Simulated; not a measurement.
# Rh5Dy, PBE: a self-consistent calculation at fixed positions

Program: an electronic-structure code (development build), plane waves with its own PAW datasets. The cell is strained, with displaced atoms. It was generated, and needn't be a real material.

## Input

Lengths are in Å, energies in eV and positions fractional. Keys for the starting density, mixing and convergence are left out.

```yaml
crystal:
  lattice:
    - [2.587767, 4.487702, -6.0e-05]
    - [-2.590124, 4.489063, -0.001213]
    - [0.000963, -0.000614, 4.322612]
  atoms:
    - { symbol: Rh, position: [0.351997, 0.338538, 0.028299] }
    - { symbol: Rh, position: [0.636146, 0.676741, 0.9733] }
    - { symbol: Dy, position: [0.007551, 0.021896, 0.993595] }
    - { symbol: Rh, position: [0.47315, 0.539955, 0.493753] }
    - { symbol: Rh, position: [0.518079, 0.988245, 0.502542] }
    - { symbol: Rh, position: [0.032692, 0.49455, 0.472955] }
kpoints:
  mp_grid: { grid: [4, 4, 4], shift: [0.0, 0.0, 0.0] }
magnetization:
  spin_polarized: false
scf:
  occupations: { method: fermi_dirac }
  lower_state_search: "off"
hamiltonian:
  pseudopotentials: { kind: paw }
  xc: pbe
basis:
  ecutwfc: 420
```

## Result

- Free energy: -42616.9979 eV per cell, -7102.8330 eV per atom (its zero depends on the PAW datasets)
- Energy extrapolated to zero smearing: -42616.5273 eV per cell
- Valence electrons: 105
- k-points at the start of the run: 36
- Spin: not polarised

Electrons near each atom are the smooth valence density's integral over a sphere (radii in Å: Rh 1.40, Dy 1.40). The spheres may overlap, only waves up to 11 Å⁻¹ are summed, and the values aren't ionic charges.

| Atom | Electrons |
|---|---|
| Rh 1 | 16.47 |
| Rh 2 | 16.44 |
| Dy 3 | 17.88 |
| Rh 4 | 16.60 |
| Rh 5 | 16.49 |
| Rh 6 | 16.47 |

Long-wave Fourier components of the smooth valence density, as its integral over the cell times exp(-iG·r), in electrons:

| h k l | d, Å | Re | Im |
|---|---|---|---|
| 1 1 0 | 4.488 | -8.19 | -1.07 |
| 0 1 0 | 4.486 | -10.9 | 2.40 |
| 1 0 0 | 4.484 | -15.0 | -4.92 |
| 0 0 1 | 4.323 | 1.98 | -2.09 |
| 1 1 -1 | 3.114 | 11.4 | -5.45 |
| 0 1 -1 | 3.114 | 16.0 | -7.61 |
| 1 1 1 | 3.113 | 19.2 | -1.97 |
| 1 0 1 | 3.112 | 7.04 | 0.62 |
| 0 1 1 | 3.112 | 9.55 | -1.24 |
| 1 0 -1 | 3.112 | 13.8 | 2.80 |
| 1 2 0 | 2.591 | 20.1 | -3.20 |
| 2 1 0 | 2.590 | 19.9 | -0.85 |
| 1 -1 0 | 2.589 | 19.6 | 10.3 |
| 2 2 0 | 2.244 | 20.8 | -7.85 |

This state isn't known to be the ground state.
